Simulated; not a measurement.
# Rb2Ir6S4, r2SCAN +U: a self-consistent calculation at fixed positions

Program: an electronic-structure code (development build), plane waves with its own PAW datasets. The cell is a known structure type with other elements put in, at an estimated volume. It was generated, and needn't be a real material.

## Input

Lengths are in Å, energies in eV and positions fractional. Keys for the starting density, mixing and convergence are left out.

```yaml
crystal:
  lattice:
    - [0.0, 3.967288, 0.0]
    - [7.455904, -1.983644, 0.0]
    - [3.185417, 0.0, -7.793974]
  atoms:
    - { symbol: Rb, position: [0.1354, 0.2708, 0.9574] }
    - { symbol: Rb, position: [0.8646, 0.7292, 0.0426] }
    - { symbol: Ir, position: [0.5942, 0.1884, 0.3623] }
    - { symbol: Ir, position: [0.4058, 0.8116, 0.6377] }
    - { symbol: Ir, position: [0.689, 0.378, 0.5705] }
    - { symbol: Ir, position: [0.311, 0.622, 0.4295] }
    - { symbol: Ir, position: [0.0609, 0.1218, 0.5968] }
    - { symbol: Ir, position: [0.9391, 0.8782, 0.4032] }
    - { symbol: S, position: [0.477, 0.954, 0.2485] }
    - { symbol: S, position: [0.523, 0.046, 0.7515] }
    - { symbol: S, position: [0.1921, 0.3842, 0.3247] }
    - { symbol: S, position: [0.8079, 0.6158, 0.6753] }
kpoints:
  mp_grid: { grid: [5, 3, 3], shift: [0.0, 0.0, 0.5] }
magnetization:
  spin_polarized: false
scf:
  occupations: { method: fermi_dirac, width: 0.0141 }
  lower_state_search: "off"
hamiltonian:
  pseudopotentials: { kind: paw }
  xc: r2scan
  hubbard: { projectors: atomic, sites: [{ species: Ir, l: d, u_eff: 1.65 }] }
total_charge: -1
basis:
  ecutwfc: 500
```

## Result

- Free energy: -81854.0586 eV per cell, -6821.1716 eV per atom (its zero depends on the PAW datasets)
- Energy extrapolated to zero smearing: -81854.0566 eV per cell
- Valence electrons: 145
- k-points at the start of the run: 23
- Spin: not polarised

Electrons near each atom are the smooth valence density's integral over a sphere (radii in Å: Rb 1.40, Ir 1.40, S 1.32). The spheres may overlap, only waves up to 11 Å⁻¹ are summed, and the values aren't ionic charges.

| Atom | Electrons |
|---|---|
| Rb 1 | 7.51 |
| Rb 2 | 7.51 |
| Ir 3 | 16.34 |
| Ir 4 | 16.34 |
| Ir 5 | 16.40 |
| Ir 6 | 16.40 |
| Ir 7 | 16.41 |
| Ir 8 | 16.41 |
| S 9 | 5.88 |
| S 10 | 5.88 |
| S 11 | 5.75 |
| S 12 | 5.75 |

Eigenvalues of the Hubbard occupation matrices (for one spin):

- Ir 3 5d: 0.80 0.82 0.89 0.92 0.94
- Ir 4 5d: 0.80 0.82 0.89 0.92 0.94
- Ir 5 5d: 0.81 0.82 0.87 0.92 0.95
- Ir 6 5d: 0.81 0.82 0.87 0.92 0.95
- Ir 7 5d: 0.81 0.85 0.87 0.89 0.94
- Ir 8 5d: 0.81 0.85 0.87 0.89 0.94

Long-wave Fourier components of the smooth valence density, as its integral over the cell times exp(-iG·r), in electrons:

| h k l | d, Å | Re | Im |
|---|---|---|---|
| 0 0 1 | 7.794 | -63.8 | 0.00 |
| 0 1 0 | 6.902 | 11.7 | 0.00 |
| 0 1 1 | 6.539 | -3.46 | 0.00 |
| 0 1 -1 | 4.406 | -3.78 | 0.00 |
| 0 1 2 | 4.127 | -9.02 | 0.00 |
| 0 0 2 | 3.897 | 17.4 | 0.00 |
| 1 0 0 | 3.813 | -4.19 | 0.00 |
| 1 -1 0 | 3.813 | -4.19 | 0.00 |
| 0 2 1 | 3.719 | -0.81 | 0.00 |
| 1 0 1 | 3.576 | 9.09 | 0.00 |
| 1 -1 -1 | 3.576 | 9.09 | 0.00 |
| 0 2 0 | 3.451 | -17.8 | 0.00 |
| 1 0 -1 | 3.292 | 5.85 | 0.00 |
| 1 -1 1 | 3.292 | 5.85 | 0.00 |

This state isn't known to be the ground state.
